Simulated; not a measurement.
# Sr7F16, r2SCAN: a self-consistent calculation at fixed positions

Program: an electronic-structure code (development build), plane waves with its own PAW datasets. The cell is a crystal's, with a point defect. It was generated, and needn't be a real material.

## Input

Lengths are in Å, energies in eV and positions fractional. Keys for the starting density, mixing and convergence are left out.

```yaml
crystal:
  lattice:
    - [0.0, 5.79312164, 5.79312164]
    - [5.79312164, 0.0, 5.79312164]
    - [5.79312164, 5.79312164, 0.0]
  atoms:
    - { symbol: Sr, position: [0.0, 0.0, 0.5] }
    - { symbol: Sr, position: [0.0, 0.5, 0.0] }
    - { symbol: Sr, position: [0.0, 0.5, 0.5] }
    - { symbol: Sr, position: [0.5, 0.0, 0.0] }
    - { symbol: Sr, position: [0.5, 0.0, 0.5] }
    - { symbol: Sr, position: [0.5, 0.5, 0.0] }
    - { symbol: Sr, position: [0.5, 0.5, 0.5] }
    - { symbol: F, position: [0.125, 0.125, 0.125], spin: 0.25 }
    - { symbol: F, position: [0.125, 0.125, 0.625], spin: 0.25 }
    - { symbol: F, position: [0.125, 0.625, 0.125], spin: 0.25 }
    - { symbol: F, position: [0.125, 0.625, 0.625] }
    - { symbol: F, position: [0.625, 0.125, 0.125], spin: 0.25 }
    - { symbol: F, position: [0.625, 0.125, 0.625] }
    - { symbol: F, position: [0.625, 0.625, 0.125] }
    - { symbol: F, position: [0.625, 0.625, 0.625] }
    - { symbol: F, position: [0.375, 0.375, 0.375] }
    - { symbol: F, position: [0.375, 0.375, 0.875] }
    - { symbol: F, position: [0.375, 0.875, 0.375] }
    - { symbol: F, position: [0.375, 0.875, 0.875], spin: 0.25 }
    - { symbol: F, position: [0.875, 0.375, 0.375] }
    - { symbol: F, position: [0.875, 0.375, 0.875], spin: 0.25 }
    - { symbol: F, position: [0.875, 0.875, 0.375], spin: 0.25 }
    - { symbol: F, position: [0.875, 0.875, 0.875], spin: 0.25 }
kpoints:
  mp_grid: { grid: [3, 3, 3], shift: [0.0, 0.0, 0.0] }
magnetization:
  spin_polarized: true
scf:
  occupations: { method: gaussian, width: 0.0414 }
hamiltonian:
  pseudopotentials: { kind: paw }
  xc: r2scan
basis:
  ecutwfc: 500
```

## Result

- Free energy: -37881.8235 eV per cell, -1647.0358 eV per atom (its zero depends on the PAW datasets)
- Energy extrapolated to zero smearing: -37881.8122 eV per cell
- Valence electrons: 182
- k-points at the start of the run: 4
- Spin: collinear
- Total spin moment of the cell: about 2.0 μB

Electrons near each atom are the smooth valence density's integral over a sphere (radii in Å: Sr 1.40, F 0.96). The spheres may overlap, only waves up to 11 Å⁻¹ are summed, and the values aren't ionic charges. The spin moments are the program's own, from other spheres that don't overlap.

| Atom | Electrons | Spin moment, μB |
|---|---|---|
| Sr 1 | 8.03 | 0.00 |
| Sr 2 | 8.03 | 0.00 |
| Sr 3 | 8.03 | 0.00 |
| Sr 4 | 8.03 | 0.00 |
| Sr 5 | 8.03 | 0.00 |
| Sr 6 | 8.03 | 0.00 |
| Sr 7 | 8.03 | 0.00 |
| F 8 | 6.64 | 0.23 |
| F 9 | 6.64 | 0.23 |
| F 10 | 6.64 | 0.23 |
| F 11 | 6.75 | 0.02 |
| F 12 | 6.64 | 0.23 |
| F 13 | 6.75 | 0.02 |
| F 14 | 6.75 | 0.02 |
| F 15 | 6.75 | 0.02 |
| F 16 | 6.75 | 0.02 |
| F 17 | 6.75 | 0.02 |
| F 18 | 6.75 | 0.02 |
| F 19 | 6.64 | 0.23 |
| F 20 | 6.75 | 0.02 |
| F 21 | 6.64 | 0.23 |
| F 22 | 6.64 | 0.23 |
| F 23 | 6.64 | 0.23 |

Long-wave Fourier components of the smooth valence density, as its integral over the cell times exp(-iG·r), in electrons:

| h k l | d, Å | Re | Im |
|---|---|---|---|
| 1 1 1 | 6.689 | -8.05 | 0.00 |
| 0 0 1 | 6.689 | -8.05 | 0.00 |
| 0 1 0 | 6.689 | -8.05 | 0.00 |
| 1 0 0 | 6.689 | -8.05 | 0.00 |
| 0 1 1 | 5.793 | -7.50 | 0.00 |
| 1 0 1 | 5.793 | -7.50 | 0.00 |
| 1 1 0 | 5.793 | -7.50 | 0.00 |
| 1 1 2 | 4.096 | -6.24 | 0.00 |
| 1 -1 0 | 4.096 | -6.24 | 0.00 |
| 0 1 -1 | 4.096 | -6.24 | 0.00 |
| 1 0 -1 | 4.096 | -6.24 | 0.00 |
| 1 2 1 | 4.096 | -6.24 | 0.00 |
| 2 1 1 | 4.096 | -6.24 | 0.00 |
| 1 -1 1 | 3.493 | -5.30 | 0.00 |

This state isn't known to be the ground state.
